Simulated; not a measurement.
# GeSe4Cu2Ru, r2SCAN: a self-consistent calculation at fixed positions

Program: an electronic-structure code (development build), plane waves with its own PAW datasets. The cell is a known structure type with other elements put in, then strained and with its atoms displaced. It was generated, and needn't be a real material.

## Input

Lengths are in Å, energies in eV and positions fractional. Keys for the starting density, mixing and convergence are left out.

```yaml
crystal:
  lattice:
    - [-0.103951, 5.634525, 0.007563]
    - [5.835026, -0.103951, 0.119045]
    - [2.746896, 2.75775, -5.467951]
  atoms:
    - { symbol: Ge, position: [0.496876, 0.415639, 0.011337] }
    - { symbol: Se, position: [0.596715, 0.628654, 0.291371] }
    - { symbol: Se, position: [0.313075, 0.860744, 0.794072] }
    - { symbol: Se, position: [0.10792, 0.122317, 0.235192] }
    - { symbol: Se, position: [0.871147, 0.358956, 0.703403] }
    - { symbol: Cu, position: [0.794175, 0.243975, 0.471007] }
    - { symbol: Cu, position: [0.283092, 0.733201, 0.439749] }
    - { symbol: Ru, position: [0.001166, 0.031599, 0.950107] }
kpoints:
  mp_grid: { grid: [4, 4, 3], shift: [0.5, 0.0, 0.5] }
magnetization:
  spin_polarized: false
scf:
  occupations: { method: fermi_dirac }
  lower_state_search: "off"
hamiltonian:
  pseudopotentials: { kind: paw }
  xc: r2scan
basis:
  ecutwfc: 500
```

## Result

- Free energy: -45366.1409 eV per cell, -5670.7676 eV per atom (its zero depends on the PAW datasets)
- Energy extrapolated to zero smearing: -45366.0672 eV per cell
- Valence electrons: 132
- k-points at the start of the run: 24
- Spin: not polarised

Electrons near each atom are the smooth valence density's integral over a sphere (radii in Å: Ge 1.40, Se 1.40, Cu 1.40, Ru 1.40). The spheres may overlap, only waves up to 11 Å⁻¹ are summed, and the values aren't ionic charges.

| Atom | Electrons |
|---|---|
| Ge 1 | 12.86 |
| Se 2 | 15.57 |
| Se 3 | 15.20 |
| Se 4 | 15.37 |
| Se 5 | 15.46 |
| Cu 6 | 18.87 |
| Cu 7 | 19.05 |
| Ru 8 | 15.34 |

Long-wave Fourier components of the smooth valence density, as its integral over the cell times exp(-iG·r), in electrons:

| h k l | d, Å | Re | Im |
|---|---|---|---|
| 0 0 1 | 5.528 | -10.6 | -6.81 |
| 0 1 0 | 5.247 | 2.02 | -8.40 |
| 0 1 1 | 5.069 | 15.1 | -0.11 |
| 1 0 0 | 5.026 | 5.97 | -4.11 |
| 1 0 1 | 5.010 | -2.45 | -0.53 |
| 1 -1 0 | 4.125 | -9.16 | 7.90 |
| 1 1 1 | 3.978 | -11.2 | 9.09 |
| 1 -1 1 | 3.350 | 52.2 | -47.5 |
| 1 1 0 | 3.278 | 58.3 | -46.4 |
| 1 -1 -1 | 3.264 | 37.0 | 19.6 |
| 1 1 2 | 3.182 | 39.1 | 60.0 |
| 0 1 -1 | 3.175 | 5.39 | -7.64 |
| 1 0 -1 | 3.089 | -0.18 | -15.8 |
| 1 0 2 | 3.078 | 6.86 | -0.18 |

This state isn't known to be the ground state.
